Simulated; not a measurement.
# Ag6Tl2Pb2, a composed functional: a self-consistent calculation at fixed positions

Program: an electronic-structure code (development build), plane waves with its own PAW datasets. The cell is a known structure type with other elements put in, at an estimated volume. It was generated, and needn't be a real material.

## Input

Lengths are in Å, energies in eV and positions fractional. Keys for the starting density, mixing and convergence are left out.

```yaml
crystal:
  lattice:
    - [4.00148, 0.0, 0.0]
    - [2.00074, -6.439139, 0.0]
    - [0.0, 0.0, -10.258498]
  atoms:
    - { symbol: Ag, position: [0.9224, 0.1552, 0.75] }
    - { symbol: Ag, position: [0.0776, 0.8448, 0.25] }
    - { symbol: Tl, position: [0.2489, 0.5022, 0.75] }
    - { symbol: Tl, position: [0.7511, 0.4978, 0.25] }
    - { symbol: Ag, position: [0.6436, 0.7128, 0.9435] }
    - { symbol: Ag, position: [0.3564, 0.2872, 0.4435] }
    - { symbol: Ag, position: [0.3564, 0.2872, 0.0565] }
    - { symbol: Ag, position: [0.6436, 0.7128, 0.5565] }
    - { symbol: Pb, position: [0.0, 0.0, 0.0] }
    - { symbol: Pb, position: [0.0, 0.0, 0.5] }
kpoints:
  mp_grid: { grid: [4, 2, 1], shift: [0, 0, 0] }
magnetization:
  spin_polarized: false
scf:
  occupations: { method: fermi_dirac, width: 0.0409 }
hamiltonian:
  pseudopotentials: { kind: paw }
  xc: { preset: r2scan0, exx: 0.385 }
basis:
  ecutwfc: 500
```

## Result

The hybrid ran on the mesh above. Its free energy and density were then corrected to a 5×3×2 mesh, by adding the change that an r2SCAN run showed between the two meshes.

- Free energy: -92357.4661 eV per cell, -9235.7466 eV per atom (its zero depends on the PAW datasets)
- Valence electrons: 168
- k-points at the start of the run: 6
- Spin: not polarised

Electrons near each atom are the smooth valence density's integral over a sphere (radii in Å: Ag 1.40, Tl 1.40, Pb 1.40). The spheres may overlap, only waves up to 11 Å⁻¹ are summed, and the values aren't ionic charges.

| Atom | Electrons |
|---|---|
| Ag 1 | 18.05 |
| Ag 2 | 18.05 |
| Tl 3 | 11.22 |
| Tl 4 | 11.22 |
| Ag 5 | 18.00 |
| Ag 6 | 18.00 |
| Ag 7 | 18.00 |
| Ag 8 | 18.00 |
| Pb 9 | 12.16 |
| Pb 10 | 12.16 |

Long-wave Fourier components of the smooth valence density, as its integral over the cell times exp(-iG·r), in electrons:

| h k l | d, Å | Re | Im |
|---|---|---|---|
| 0 1 0 | 6.439 | 5.31 | 0.00 |
| 0 1 1 | 5.454 | 4.73 | 0.00 |
| 0 1 -1 | 5.454 | -4.73 | 0.00 |
| 0 0 2 | 5.129 | 18.4 | 0.00 |
| 0 1 2 | 4.012 | 9.66 | 0.00 |
| 0 1 -2 | 4.012 | 9.66 | 0.00 |
| 1 0 0 | 3.821 | 8.27 | 0.00 |
| 1 1 0 | 3.821 | 8.25 | 0.00 |
| 1 0 1 | 3.581 | -12.4 | 0.00 |
| 1 0 -1 | 3.581 | 12.4 | 0.00 |
| 1 1 1 | 3.581 | 12.5 | 0.00 |
| 1 1 -1 | 3.581 | -12.5 | 0.00 |
| 0 2 0 | 3.220 | -26.6 | 0.00 |
| 0 2 1 | 3.072 | 32.3 | 0.00 |

This state isn't known to be the ground state.
